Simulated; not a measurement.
# Ge2ZnP2F2, r2SCAN: a self-consistent calculation at fixed positions

Program: an electronic-structure code (development build), plane waves with its own PAW datasets. The cell is a crystal's, with a point defect. It was generated, and needn't be a real material.

## Input

Lengths are in Å, energies in eV and positions fractional. Keys for the starting density, mixing and convergence are left out.

```yaml
crystal:
  lattice:
    - [3.663392, -0.005, -0.098872]
    - [-0.005, 3.59654, 0.055089]
    - [-0.224976, 0.125352, 8.34061]
  atoms:
    - { symbol: Ge, position: [0.23773, 0.223153, 0.341866] }
    - { symbol: Ge, position: [0.741572, 0.790318, 0.661881] }
    - { symbol: Zn, position: [0.801731, 0.252624, 0.999145] }
    - { symbol: P, position: [0.787998, 0.758434, 0.13797] }
    - { symbol: P, position: [0.272652, 0.283113, 0.835335] }
    - { symbol: F, position: [0.277091, 0.761609, 0.519169] }
    - { symbol: F, position: [0.724506, 0.252646, 0.525954] }
kpoints:
  mp_grid: { grid: [5, 5, 2], shift: [0.5, 0.0, 0.0] }
magnetization:
  spin_polarized: false
scf:
  occupations: { method: fermi_dirac }
  lower_state_search: "off"
hamiltonian:
  pseudopotentials: { kind: paw }
  xc: r2scan
basis:
  ecutwfc: 500
```

## Result

- Free energy: -15066.0073 eV per cell, -2152.2868 eV per atom (its zero depends on the PAW datasets)
- Energy extrapolated to zero smearing: -15065.9619 eV per cell
- Valence electrons: 64
- k-points at the start of the run: 26
- Spin: not polarised

Electrons near each atom are the smooth valence density's integral over a sphere (radii in Å: Ge 1.40, Zn 1.40, P 1.39, F 0.96). The spheres may overlap, only waves up to 11 Å⁻¹ are summed, and the values aren't ionic charges.

| Atom | Electrons |
|---|---|
| Ge 1 | 12.39 |
| Ge 2 | 12.73 |
| Zn 3 | 12.07 |
| P 4 | 4.64 |
| P 5 | 4.43 |
| F 6 | 6.76 |
| F 7 | 6.76 |

Long-wave Fourier components of the smooth valence density, as its integral over the cell times exp(-iG·r), in electrons:

| h k l | d, Å | Re | Im |
|---|---|---|---|
| 0 0 1 | 8.329 | -10.9 | 2.58 |
| 0 0 2 | 4.164 | 10.0 | -3.43 |
| 1 0 0 | 3.659 | 1.55 | 8.74 |
| 0 1 0 | 3.595 | 4.13 | -9.33 |
| 1 0 -1 | 3.419 | 18.6 | 11.1 |
| 0 1 1 | 3.338 | -15.7 | -8.02 |
| 1 0 1 | 3.286 | -9.07 | 6.93 |
| 0 1 -1 | 3.265 | 10.0 | -8.51 |
| 1 0 -2 | 2.825 | -18.8 | 6.61 |
| 0 0 3 | 2.776 | 14.1 | 3.02 |
| 0 1 2 | 2.763 | 17.0 | -8.93 |
| 0 1 -2 | 2.682 | -19.2 | -6.74 |
| 1 0 2 | 2.678 | 19.7 | 8.36 |
| 1 -1 0 | 2.567 | 2.08 | 3.61 |

This state isn't known to be the ground state.
